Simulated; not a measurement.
# PbS, PBE with spin-orbit coupling: a self-consistent calculation at fixed positions

Program: an electronic-structure code (development build), plane waves with its own PAW datasets. The cell matches entry 5000087 of the Crystallography Open Database, at 1.047 times its volume per atom.

## Input

Lengths are in Å, energies in eV and positions fractional. Keys for the starting density, mixing and convergence are left out.

```yaml
crystal:
  lattice:
    - [0.0, 3.00718357, 3.00718357]
    - [3.00718357, 0.0, 3.00718357]
    - [3.00718357, 3.00718357, 0.0]
  atoms:
    - { symbol: Pb, position: [0.0, 0.0, 0.0] }
    - { symbol: S, position: [0.5, 0.5, 0.5] }
kpoints:
  mp_grid: { grid: [5, 5, 5], shift: [0.0, 0.0, 0.0] }
magnetization:
  noncollinear: true
  spin_orbit: true
scf:
  occupations: { method: fermi_dirac }
hamiltonian:
  pseudopotentials: { kind: paw_fr }
  xc: pbe
basis:
  ecutwfc: 420
```

## Result

- Free energy: -12848.0551 eV per cell, -6424.0276 eV per atom (its zero depends on the PAW datasets)
- Energy extrapolated to zero smearing: -12848.0544 eV per cell
- Valence electrons: 20
- k-points at the start of the run: 10
- Spin: spinor wavefunctions, with every site's spin moment under 0.01 μB

Electrons near each atom are the smooth valence density's integral over a sphere (radii in Å: Pb 1.40, S 1.32). The spheres may overlap, only waves up to 11 Å⁻¹ are summed, and the values aren't ionic charges.

| Atom | Electrons |
|---|---|
| Pb 1 | 11.85 |
| S 2 | 5.20 |

Long-wave Fourier components of the smooth valence density, as its integral over the cell times exp(-iG·r), in electrons:

| h k l | d, Å | Re | Im |
|---|---|---|---|
| 0 1 0 | 3.472 | 5.22 | 0.00 |
| 1 0 0 | 3.472 | 5.22 | 0.00 |
| 1 1 1 | 3.472 | 5.22 | 0.00 |
| 0 0 1 | 3.472 | 5.22 | 0.00 |
| 0 1 1 | 3.007 | 10.1 | 0.00 |
| 1 0 1 | 3.007 | 10.1 | 0.00 |
| 1 1 0 | 3.007 | 10.1 | 0.00 |
| 1 1 2 | 2.126 | 5.77 | 0.00 |
| 1 2 1 | 2.126 | 5.77 | 0.00 |
| 1 -1 0 | 2.126 | 5.77 | 0.00 |
| 2 1 1 | 2.126 | 5.77 | 0.00 |
| 0 1 -1 | 2.126 | 5.77 | 0.00 |
| 1 0 -1 | 2.126 | 5.77 | 0.00 |
| 0 1 2 | 1.813 | 3.15 | 0.00 |

This state isn't known to be the ground state.
